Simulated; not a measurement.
# Co, r2SCAN0: a self-consistent calculation at fixed positions

Program: an electronic-structure code (development build), plane waves with its own PAW datasets. The cell matches entry 1534891 of the Crystallography Open Database, at 1.144 times its volume per atom.

## Input

Lengths are in Å, energies in eV and positions fractional. Keys for the starting density, mixing and convergence are left out.

```yaml
crystal:
  lattice:
    - [0.0, 1.788651, 1.788651]
    - [1.788651, 0.0, 1.788651]
    - [1.788651, 1.788651, 0.0]
  atoms:
    - { symbol: Co, position: [0.0, 0.0, 0.0] }
kpoints:
  mp_grid: { grid: [5, 5, 5], shift: [0, 0, 0] }
magnetization:
  spin_polarized: false
scf:
  occupations: { method: fermi_dirac, width: 0.0334 }
hamiltonian:
  pseudopotentials: { kind: paw }
  xc: r2scan0
basis:
  ecutwfc: 500
```

## Result

The hybrid ran on the mesh above. Its free energy and density were then corrected to a 8×8×8 mesh, by adding the change that an r2SCAN run showed between the two meshes.

- Free energy: -5126.8876 eV per cell, -5126.8876 eV per atom (its zero depends on the PAW datasets)
- Valence electrons: 17
- k-points at the start of the run: 10
- Spin: not polarised

Electrons near each atom are the smooth valence density's integral over a sphere (radii in Å: Co 1.39). The spheres may overlap, only waves up to 11 Å⁻¹ are summed, and the values aren't ionic charges.

| Atom | Electrons |
|---|---|
| Co 1 | 16.86 |

Long-wave Fourier components of the smooth valence density, as its integral over the cell times exp(-iG·r), in electrons:

| h k l | d, Å | Re | Im |
|---|---|---|---|
| 0 1 0 | 2.065 | 9.80 | 0.00 |
| 1 0 0 | 2.065 | 9.80 | 0.00 |
| 0 0 1 | 2.065 | 9.80 | 0.00 |
| 1 1 1 | 2.065 | 9.80 | 0.00 |
| 0 1 1 | 1.789 | 8.62 | 0.00 |
| 1 0 1 | 1.789 | 8.62 | 0.00 |
| 1 1 0 | 1.789 | 8.62 | 0.00 |
| 0 1 -1 | 1.265 | 5.55 | 0.00 |
| 1 0 -1 | 1.265 | 5.55 | 0.00 |
| 1 2 1 | 1.265 | 5.55 | 0.00 |
| 1 -1 0 | 1.265 | 5.55 | 0.00 |
| 2 1 1 | 1.265 | 5.55 | 0.00 |
| 1 1 2 | 1.265 | 5.55 | 0.00 |
| 0 2 1 | 1.079 | 4.14 | 0.00 |

A later search on this cell and these settings reached a state 139 meV per atom lower, so the state above isn't the ground state.
